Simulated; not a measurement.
# Y2Li2F8, PBE: a self-consistent calculation at fixed positions

Program: an electronic-structure code (development build), plane waves with its own PAW datasets. The cell is a slab in vacuum. It was generated, and needn't be a real material.

## Input

Lengths are in Å, energies in eV and positions fractional. Keys for the starting density, mixing and convergence are left out.

```yaml
crystal:
  lattice:
    - [4.923323, 0.0, 0.0]
    - [2.39497, 5.781171, 0.0]
    - [0.0, 0.0, 12.13572]
  atoms:
    - { symbol: "Y", position: [0.3401, 0.767942, 0.064004] }
    - { symbol: "Y", position: [0.420731, 0.564341, 0.308231] }
    - { symbol: Li, position: [0.756987, 0.923031, 0.225087] }
    - { symbol: Li, position: [0.044603, 0.398104, 0.12891] }
    - { symbol: F, position: [0.424066, 0.892789, 0.306178] }
    - { symbol: F, position: [0.115282, 0.789421, 0.207292] }
    - { symbol: F, position: [0.346471, 0.433262, 0.062744] }
    - { symbol: F, position: [0.628565, 0.566888, 0.156433] }
    - { symbol: F, position: [0.249829, 0.315602, 0.249773] }
    - { symbol: F, position: [0.027591, 0.12376, 0.083752] }
    - { symbol: F, position: [0.53182, 0.053995, 0.099808] }
    - { symbol: F, position: [0.79336, 0.218172, 0.279953] }
kpoints:
  mp_grid: { grid: [4, 3, 1], shift: [0.0, 0.5, 0.0] }
magnetization:
  spin_polarized: false
scf:
  occupations: { method: fermi_dirac }
  lower_state_search: "off"
hamiltonian:
  pseudopotentials: { kind: paw }
  xc: pbe
basis:
  ecutwfc: 420
```

## Result

- Free energy: -14585.6663 eV per cell, -1215.4722 eV per atom (its zero depends on the PAW datasets)
- Energy extrapolated to zero smearing: -14585.6662 eV per cell
- Valence electrons: 84
- k-points at the start of the run: 7
- Spin: not polarised

Electrons near each atom are the smooth valence density's integral over a sphere (radii in Å: Y 1.40, Li 1.40, F 0.96). The spheres may overlap, only waves up to 11 Å⁻¹ are summed, and the values aren't ionic charges.

| Atom | Electrons |
|---|---|
| Y 1 | 9.49 |
| Y 2 | 9.24 |
| Li 3 | 4.35 |
| Li 4 | 4.58 |
| F 5 | 6.73 |
| F 6 | 6.86 |
| F 7 | 6.75 |
| F 8 | 6.88 |
| F 9 | 6.72 |
| F 10 | 6.72 |
| F 11 | 6.68 |
| F 12 | 6.68 |

Long-wave Fourier components of the smooth valence density, as the integral over the cell of the density times exp(-iG·r), in electrons:

| h k l | d, Å | Re | Im |
|---|---|---|---|
| 0 0 1 | 12.136 | 28.4 | -61.7 |
| 0 0 2 | 6.068 | -19.3 | -23.7 |
| 0 1 0 | 5.781 | -1.73 | 1.65 |
| 0 1 1 | 5.219 | 2.17 | 1.81 |
| 0 1 -1 | 5.219 | -0.09 | -1.98 |
| 1 0 0 | 4.548 | -15.5 | -16.1 |
| 1 1 0 | 4.511 | 14.7 | -4.49 |
| 1 0 1 | 4.259 | -11.3 | 2.42 |
| 1 0 -1 | 4.259 | 6.64 | -18.3 |
| 1 1 1 | 4.228 | 0.22 | -10.9 |
| 1 1 -1 | 4.228 | 6.16 | 9.55 |
| 0 1 2 | 4.186 | 2.37 | -1.59 |
| 0 1 -2 | 4.186 | 2.39 | 0.47 |
| 0 0 3 | 4.045 | 4.92 | -3.17 |

This state isn't known to be the ground state.
